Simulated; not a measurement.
# Ca2H2Br2, r2SCAN: a self-consistent calculation at fixed positions

Program: an electronic-structure code (development build), plane waves with its own PAW datasets. The cell is a slab in vacuum. It was generated, and needn't be a real material.

## Input

Lengths are in Å, energies in eV and positions fractional. Keys for the starting density, mixing and convergence are left out.

```yaml
crystal:
  lattice:
    - [3.834272, 0.0, 0.0]
    - [-0.120578, -3.832473, 0.0]
    - [0.0, 0.0, 23.2617445]
  atoms:
    - { symbol: Ca, position: [0.691944, 0.960318, 0.63459318] }
    - { symbol: Ca, position: [0.130005, 0.371546, 0.54000871] }
    - { symbol: H, position: [0.143366, 0.982603, 0.59441781] }
    - { symbol: H, position: [0.687354, 0.469094, 0.58803045] }
    - { symbol: Br, position: [0.573972, 0.93797, 0.46350995] }
    - { symbol: Br, position: [0.034839, 0.486185, 0.36540682] }
kpoints:
  mp_grid: { grid: [5, 5, 1], shift: [0.5, 0.5, 0.0] }
magnetization:
  spin_polarized: false
scf:
  occupations: { method: fermi_dirac }
  lower_state_search: "off"
hamiltonian:
  pseudopotentials: { kind: paw }
  xc: r2scan
efield:
  axis: 3
  dipole_correction: true
  amplitude: -0.148
basis:
  ecutwfc: 500
```

## Result

- Free energy: -9263.9424 eV per cell, -1543.9904 eV per atom (its zero depends on the PAW datasets)
- Energy extrapolated to zero smearing: -9263.8379 eV per cell
- Valence electrons: 36
- k-points at the start of the run: 13
- Spin: not polarised

Electrons near each atom are the smooth valence density's integral over a sphere (radii in Å: Ca 1.40, H 0.66, Br 1.40). The spheres may overlap, only waves up to 11 Å⁻¹ are summed, and the values aren't ionic charges.

| Atom | Electrons |
|---|---|
| Ca 1 | 8.47 |
| Ca 2 | 8.46 |
| H 3 | 0.74 |
| H 4 | 0.71 |
| Br 5 | 6.02 |
| Br 6 | 5.78 |

Long-wave Fourier components of the smooth valence density, as the integral over the cell of the density times exp(-iG·r), in electrons:

| h k l | d, Å | Re | Im |
|---|---|---|---|
| 0 0 1 | 23.262 | -29.0 | 4.11 |
| 0 0 2 | 11.631 | 13.1 | -6.15 |
| 0 0 3 | 7.754 | 1.35 | 5.60 |
| 0 0 4 | 5.815 | -6.75 | -3.34 |
| 0 0 5 | 4.652 | 3.27 | 0.82 |
| 0 0 6 | 3.877 | 3.24 | 0.50 |
| 0 1 0 | 3.833 | 1.59 | -2.09 |
| 1 0 0 | 3.832 | 2.68 | 2.38 |
| 0 1 1 | 3.781 | -0.71 | 8.11 |
| 0 1 -1 | 3.781 | -0.96 | -3.37 |
| 1 0 1 | 3.781 | -5.66 | -3.28 |
| 1 0 -1 | 3.781 | 1.60 | 1.84 |
| 0 1 2 | 3.640 | -2.03 | -9.21 |
| 0 1 -2 | 3.640 | 0.10 | 3.32 |

This state isn't known to be the ground state.
